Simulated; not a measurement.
# Sr2F2Cl2, r2SCAN: a self-consistent calculation at fixed positions

Program: an electronic-structure code (development build), plane waves with its own PAW datasets. The cell matches entry 9013892 of the Crystallography Open Database, at 0.970 times its volume per atom.

## Input

Lengths are in Å, energies in eV and positions fractional. Keys for the starting density, mixing and convergence are left out.

```yaml
crystal:
  lattice:
    - [4.084654, 0.0, 0.0]
    - [0.0, 4.084654, 0.0]
    - [0.0, 0.0, 6.888343]
  atoms:
    - { symbol: Sr, position: [0.25, 0.25, 0.2015] }
    - { symbol: Sr, position: [0.75, 0.75, 0.7985] }
    - { symbol: F, position: [0.75, 0.25, 0.0] }
    - { symbol: F, position: [0.25, 0.75, 0.0] }
    - { symbol: Cl, position: [0.25, 0.25, 0.6429] }
    - { symbol: Cl, position: [0.75, 0.75, 0.3571] }
kpoints:
  mp_grid: { grid: [5, 5, 3], shift: [0.0, 0.0, 0.0] }
magnetization:
  spin_polarized: false
scf:
  occupations: { method: fermi_dirac }
  lower_state_search: "off"
hamiltonian:
  pseudopotentials: { kind: paw }
  xc: r2scan
basis:
  ecutwfc: 500
```

## Result

- Free energy: -10912.6190 eV per cell, -1818.7698 eV per atom (its zero depends on the PAW datasets)
- Energy extrapolated to zero smearing: -10912.6190 eV per cell
- Valence electrons: 48
- k-points at the start of the run: 12
- Spin: not polarised

Electrons near each atom are the smooth valence density's integral over a sphere (radii in Å: Sr 1.40, F 0.96, Cl 1.28). The spheres may overlap, only waves up to 11 Å⁻¹ are summed, and the values aren't ionic charges.

| Atom | Electrons |
|---|---|
| Sr 1 | 8.02 |
| Sr 2 | 8.02 |
| F 3 | 6.77 |
| F 4 | 6.77 |
| Cl 5 | 6.28 |
| Cl 6 | 6.28 |

Long-wave Fourier components of the smooth valence density, as its integral over the cell times exp(-iG·r), in electrons:

| h k l | d, Å | Re | Im |
|---|---|---|---|
| 0 0 1 | 6.888 | 10.7 | 0.00 |
| 0 1 1 | 3.513 | -3.69 | 0.00 |
| 0 1 -1 | 3.513 | 3.69 | 0.00 |
| 1 0 1 | 3.513 | -3.69 | 0.00 |
| 1 0 -1 | 3.513 | 3.69 | 0.00 |
| 0 0 2 | 3.444 | 1.16 | 0.00 |
| 1 1 0 | 2.888 | -4.73 | 0.00 |
| 1 -1 0 | 2.888 | 4.73 | 0.00 |
| 1 1 1 | 2.664 | 11.6 | 0.00 |
| 1 1 -1 | 2.664 | 11.6 | 0.00 |
| 1 -1 1 | 2.664 | -11.6 | 0.00 |
| 1 -1 -1 | 2.664 | -11.6 | 0.00 |
| 0 1 2 | 2.633 | -10.1 | 0.00 |
| 0 1 -2 | 2.633 | 10.1 | 0.00 |

This state isn't known to be the ground state.
